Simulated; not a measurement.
# Mn2N2Br2C, PBE +U: a self-consistent calculation at fixed positions

Program: an electronic-structure code (development build), plane waves with its own PAW datasets. The cell is a known structure type with other elements put in, then strained and with its atoms displaced. It was generated, and needn't be a real material.

## Input

Lengths are in Å, energies in eV and positions fractional. Keys for the starting density, mixing and convergence are left out.

```yaml
crystal:
  lattice:
    - [-0.054227, 4.031827, -0.008546]
    - [4.623933, -2.077577, 0.058595]
    - [0.880077, 0.001561, -6.539286]
  atoms:
    - { symbol: Mn, position: [0.339303, 0.640878, 0.269723], spin: 4.5, spin_axis: [0.13338, 0.00024, -0.99106] }
    - { symbol: Mn, position: [0.633235, 0.34698, 0.735918], spin: -4.5, spin_axis: [0.13338, 0.00024, -0.99106] }
    - { symbol: "N", position: [0.094714, 0.25315, 0.545786] }
    - { symbol: "N", position: [0.876887, 0.747892, 0.450033] }
    - { symbol: Br, position: [0.377239, 0.736683, 0.846734] }
    - { symbol: Br, position: [0.653667, 0.261196, 0.130911] }
    - { symbol: C, position: [0.020212, 0.011171, 0.499255] }
kpoints:
  mp_grid: { grid: [5, 4, 3], shift: [0.0, 0.0, 0.0] }
magnetization:
  noncollinear: true
  spin_orbit: false
scf:
  occupations: { method: fermi_dirac, width: 0.1067 }
hamiltonian:
  pseudopotentials: { kind: paw }
  xc: pbe
  hubbard:
    sites: [{ species: Mn, l: d, u_eff: 5.08 }]
    projectors: all-electron-ortho-atomic
basis:
  ecutwfc: 420
```

## Result

- Free energy: -14382.3340 eV per cell, -2054.6191 eV per atom (its zero depends on the PAW datasets)
- Energy extrapolated to zero smearing: -14382.3340 eV per cell
- Valence electrons: 58
- k-points at the start of the run: 60
- Spin: spinor wavefunctions
- Total spin moment of the cell: about (0.0, 0.0, 0.0) μB

Electrons near each atom are the smooth valence density's integral over a sphere (radii in Å: Mn 1.40, N 1.02, Br 1.40, C 1.06). The spheres may overlap, only waves up to 11 Å⁻¹ are summed, and the values aren't ionic charges. The spin moments are the program's own, under a smooth weight round each atom that overlaps its neighbours', so an atom can show some of a neighbour's spin and they needn't add up to the total.

| Atom | Electrons | Spin moment (x, y, z), μB |
|---|---|---|
| Mn 1 | 13.63 | 0.58, 0.00, -4.29 |
| Mn 2 | 13.67 | -0.58, 0.00, 4.29 |
| N 3 | 5.35 | 0.00, 0.00, 0.02 |
| N 4 | 5.18 | 0.01, 0.00, -0.04 |
| Br 5 | 6.17 | 0.00, 0.00, 0.03 |
| Br 6 | 6.18 | 0.00, 0.00, -0.01 |
| C 7 | 5.11 | 0.00, 0.00, 0.00 |

Eigenvalues of the Hubbard occupation matrices (spin and orbital together):

- Mn 1 3d: 0.01 0.01 0.04 0.06 0.07 0.99 1.00 1.00 1.00 1.00
- Mn 2 3d: 0.01 0.02 0.04 0.06 0.07 1.00 1.00 1.00 1.00 1.00

Long-wave Fourier components of the smooth valence density, as its integral over the cell times exp(-iG·r), in electrons:

| h k l | d, Å | Re | Im |
|---|---|---|---|
| 0 0 1 | 6.549 | -7.92 | 0.43 |
| 0 1 0 | 4.562 | -12.8 | -0.73 |
| 0 1 1 | 3.977 | 12.9 | 0.04 |
| 1 -1 0 | 3.724 | -4.30 | 0.60 |
| 1 0 0 | 3.651 | -9.93 | -0.45 |
| 0 1 -1 | 3.546 | -15.4 | -1.04 |
| 1 -1 -1 | 3.304 | -24.3 | -1.51 |
| 0 0 2 | 3.275 | -14.0 | 0.73 |
| 1 0 1 | 3.262 | -20.7 | -1.25 |
| 1 -1 1 | 3.175 | 6.28 | 0.32 |
| 1 0 -1 | 3.120 | 2.94 | 2.71 |
| 0 1 2 | 2.828 | 1.59 | -0.92 |
| 0 1 -2 | 2.519 | 22.6 | 0.27 |
| 1 -1 -2 | 2.518 | 13.8 | -0.10 |

This state isn't known to be the ground state.
